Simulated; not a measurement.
# Sr2PdO3, BLYP: a self-consistent calculation at fixed positions

Program: an electronic-structure code (development build), plane waves with its own PAW datasets. The cell is a known structure type with other elements put in, at an estimated volume. It was generated, and needn't be a real material.

## Input

Lengths are in Å, energies in eV and positions fractional. Keys for the starting density, mixing and convergence are left out.

```yaml
crystal:
  lattice:
    - [0.0, 0.0, 3.75922371]
    - [0.0, -3.99813237, 0.0]
    - [6.53371159, 1.99906568, -1.87961186]
  atoms:
    - { symbol: Sr, position: [0.3539, 0.3539, 0.7078] }
    - { symbol: Sr, position: [0.6461, 0.6461, 0.2922] }
    - { symbol: Pd, position: [0.0, 0.0, 0.0] }
    - { symbol: O, position: [0.0, 0.5, 0.0] }
    - { symbol: O, position: [0.1519, 0.1519, 0.3038] }
    - { symbol: O, position: [0.8481, 0.8481, 0.6962] }
kpoints:
  mp_grid: { grid: [5, 5, 3], shift: [0.5, 0.5, 0.0] }
magnetization:
  spin_polarized: false
scf:
  occupations: { method: fermi_dirac }
  lower_state_search: "off"
hamiltonian:
  pseudopotentials: { kind: paw }
  xc: blyp
basis:
  ecutwfc: 420
```

## Result

- Free energy: -15814.2181 eV per cell, -2635.7030 eV per atom (its zero depends on the PAW datasets)
- Energy extrapolated to zero smearing: -15814.2159 eV per cell
- Valence electrons: 56
- k-points at the start of the run: 38
- Spin: not polarised

Electrons near each atom are the smooth valence density's integral over a sphere (radii in Å: Sr 1.40, Pd 1.40, O 0.95). The spheres may overlap, only waves up to 11 Å⁻¹ are summed, and the values aren't ionic charges.

| Atom | Electrons |
|---|---|
| Sr 1 | 8.05 |
| Sr 2 | 8.05 |
| Pd 3 | 17.76 |
| O 4 | 5.71 |
| O 5 | 5.64 |
| O 6 | 5.64 |

Long-wave Fourier components of the smooth valence density, as its integral over the cell times exp(-iG·r), in electrons:

| h k l | d, Å | Re | Im |
|---|---|---|---|
| 0 0 1 | 6.534 | 13.9 | 0.00 |
| 0 1 0 | 3.823 | 7.15 | 0.00 |
| 0 1 -1 | 3.823 | 7.15 | 0.00 |
| 1 0 0 | 3.613 | 17.0 | 0.00 |
| 1 0 -1 | 3.613 | 17.0 | 0.00 |
| 0 0 2 | 3.267 | 0.70 | 0.00 |
| 0 1 1 | 2.946 | 6.74 | 0.00 |
| 0 1 -2 | 2.946 | 6.74 | 0.00 |
| 1 0 1 | 2.846 | 15.0 | 0.00 |
| 1 0 -2 | 2.846 | 15.0 | 0.00 |
| 1 1 -1 | 2.739 | 23.2 | 0.00 |
| 1 -1 0 | 2.739 | 23.2 | 0.00 |
| 1 1 0 | 2.526 | 1.26 | 0.00 |
| 1 1 -2 | 2.526 | 1.26 | 0.00 |

This state isn't known to be the ground state.
